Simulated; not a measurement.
# Er2Mn2O6, r2SCAN: a self-consistent calculation at fixed positions

Program: an electronic-structure code (development build), plane waves with its own PAW datasets. The cell is a known structure type with other elements put in, at an estimated volume. It was generated, and needn't be a real material.

## Input

Lengths are in Å, energies in eV and positions fractional. Keys for the starting density, mixing and convergence are left out.

```yaml
crystal:
  lattice:
    - [1.8143297, 3.14250793, 0.0]
    - [-1.8143297, 3.14250793, 0.0]
    - [0.0, 0.0, 10.37323263]
  atoms:
    - { symbol: Er, position: [0.0, 0.0, 0.0] }
    - { symbol: Er, position: [0.0, 0.0, 0.5] }
    - { symbol: Mn, position: [0.3333, 0.3334, 0.25] }
    - { symbol: Mn, position: [0.6666, 0.6667, 0.75] }
    - { symbol: O, position: [0.0, 0.0, 0.25] }
    - { symbol: O, position: [0.0, 0.0, 0.75] }
    - { symbol: O, position: [0.3333, 0.3334, 0.077] }
    - { symbol: O, position: [0.6666, 0.6667, 0.577] }
    - { symbol: O, position: [0.3333, 0.3334, 0.423] }
    - { symbol: O, position: [0.6667, 0.6667, 0.923] }
kpoints:
  mp_grid: { grid: [6, 6, 2], shift: [0.0, 0.0, 0.5] }
magnetization:
  spin_polarized: false
scf:
  occupations: { method: fermi_dirac }
  lower_state_search: standard
hamiltonian:
  pseudopotentials: { kind: paw }
  xc: r2scan
basis:
  ecutwfc: 500
```

## Result

- Free energy: -35419.3845 eV per cell, -3541.9384 eV per atom (its zero depends on the PAW datasets)
- Energy extrapolated to zero smearing: -35418.9187 eV per cell
- Valence electrons: 110
- k-points at the start of the run: 36
- Spin: not polarised

Electrons near each atom are the smooth valence density's integral over a sphere (radii in Å: Er 1.40, Mn 1.40, O 0.95). The spheres may overlap, only waves up to 11 Å⁻¹ are summed, and the values aren't ionic charges.

| Atom | Electrons |
|---|---|
| Er 1 | 20.19 |
| Er 2 | 20.19 |
| Mn 3 | 15.35 |
| Mn 4 | 15.35 |
| O 5 | 5.63 |
| O 6 | 5.63 |
| O 7 | 5.83 |
| O 8 | 5.83 |
| O 9 | 5.83 |
| O 10 | 5.83 |

Long-wave Fourier components of the smooth valence density, as the integral over the cell of the density times exp(-iG·r), in electrons:

| h k l | d, Å | Re | Im |
|---|---|---|---|
| 0 0 2 | 5.187 | 12.9 | 0.00 |
| 0 1 0 | 3.143 | 19.3 | 0.01 |
| 1 0 0 | 3.143 | 19.3 | 0.00 |
| 1 1 0 | 3.143 | 19.3 | 0.00 |
| 0 1 1 | 3.007 | -25.2 | 0.01 |
| 0 1 -1 | 3.007 | 25.2 | -0.01 |
| 1 0 1 | 3.007 | -25.2 | -0.01 |
| 1 0 -1 | 3.007 | 25.2 | 0.01 |
| 1 1 1 | 3.007 | 25.2 | 0.00 |
| 1 1 -1 | 3.007 | -25.2 | 0.00 |
| 0 1 2 | 2.688 | 23.4 | 0.00 |
| 0 1 -2 | 2.688 | 23.4 | 0.00 |
| 1 0 2 | 2.688 | 23.4 | 0.00 |
| 1 0 -2 | 2.688 | 23.4 | 0.00 |

This state isn't known to be the ground state. Spin polarisation was switched off, and a magnetic state may lie much lower.
